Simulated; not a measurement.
# Ge2YbRh2, PBEsol: a self-consistent calculation at fixed positions

Program: an electronic-structure code (development build), plane waves with its own PAW datasets. The cell is strained, with displaced atoms. It was generated, and needn't be a real material.

## Input

Lengths are in Å, energies in eV and positions fractional. Keys for the starting density, mixing and convergence are left out.

```yaml
crystal:
  lattice:
    - [-0.028928, 4.104344, -0.031137]
    - [4.132789, -0.028928, 0.022877]
    - [2.023588, 2.076284, -5.071561]
  atoms:
    - { symbol: Ge, position: [0.375006, 0.3824, 0.250334] }
    - { symbol: Ge, position: [0.630555, 0.624555, 0.749859] }
    - { symbol: Yb, position: [0.999266, 0.010247, 0.985509], spin: 1, spin_axis: [0.68567, 0.03107, 0.72724] }
    - { symbol: Rh, position: [0.782601, 0.265635, 0.491956], spin: 1, spin_axis: [-0.61043, -0.61893, 0.49427] }
    - { symbol: Rh, position: [0.231637, 0.727998, 0.514525], spin: 1, spin_axis: [0.47852, -0.55461, -0.68075] }
kpoints:
  mp_grid: { grid: [5, 5, 4], shift: [0.0, 0.0, 0.0] }
magnetization:
  noncollinear: true
  spin_orbit: false
scf:
  occupations: { method: fermi_dirac, width: 0.1121 }
hamiltonian:
  pseudopotentials: { kind: paw }
  xc: pbesol
basis:
  ecutwfc: 420
```

## Result

- Free energy: -34864.9940 eV per cell, -6972.9988 eV per atom (its zero depends on the PAW datasets)
- Energy extrapolated to zero smearing: -34864.9017 eV per cell
- Valence electrons: 86
- k-points at the start of the run: 100
- Spin: spinor wavefunctions, with every site's spin moment under 0.01 μB

Electrons near each atom are the smooth valence density's integral over a sphere (radii in Å: Ge 1.40, Yb 1.40, Rh 1.40). The spheres may overlap, only waves up to 11 Å⁻¹ are summed, and the values aren't ionic charges.

| Atom | Electrons |
|---|---|
| Ge 1 | 13.50 |
| Ge 2 | 13.54 |
| Yb 3 | 22.08 |
| Rh 4 | 16.58 |
| Rh 5 | 16.58 |

Long-wave Fourier components of the smooth valence density, as its integral over the cell times exp(-iG·r), in electrons:

| h k l | d, Å | Re | Im |
|---|---|---|---|
| 0 0 1 | 5.067 | -8.21 | 2.45 |
| 0 1 0 | 3.841 | -0.29 | -0.91 |
| 1 0 1 | 3.824 | 0.56 | 2.22 |
| 0 1 1 | 3.812 | 4.74 | 0.83 |
| 1 0 0 | 3.784 | 7.46 | 0.18 |
| 1 -1 0 | 2.932 | 14.2 | 2.57 |
| 1 1 1 | 2.892 | 14.7 | 0.67 |
| 0 1 -1 | 2.629 | 30.8 | -2.45 |
| 1 0 2 | 2.627 | 27.6 | 2.54 |
| 0 1 2 | 2.601 | 28.1 | 1.45 |
| 1 0 -1 | 2.589 | 23.3 | -1.39 |
| 1 -1 1 | 2.559 | 33.6 | 0.79 |
| 0 0 2 | 2.533 | 14.8 | 1.94 |
| 1 -1 -1 | 2.518 | 31.7 | -1.13 |

This state isn't known to be the ground state.
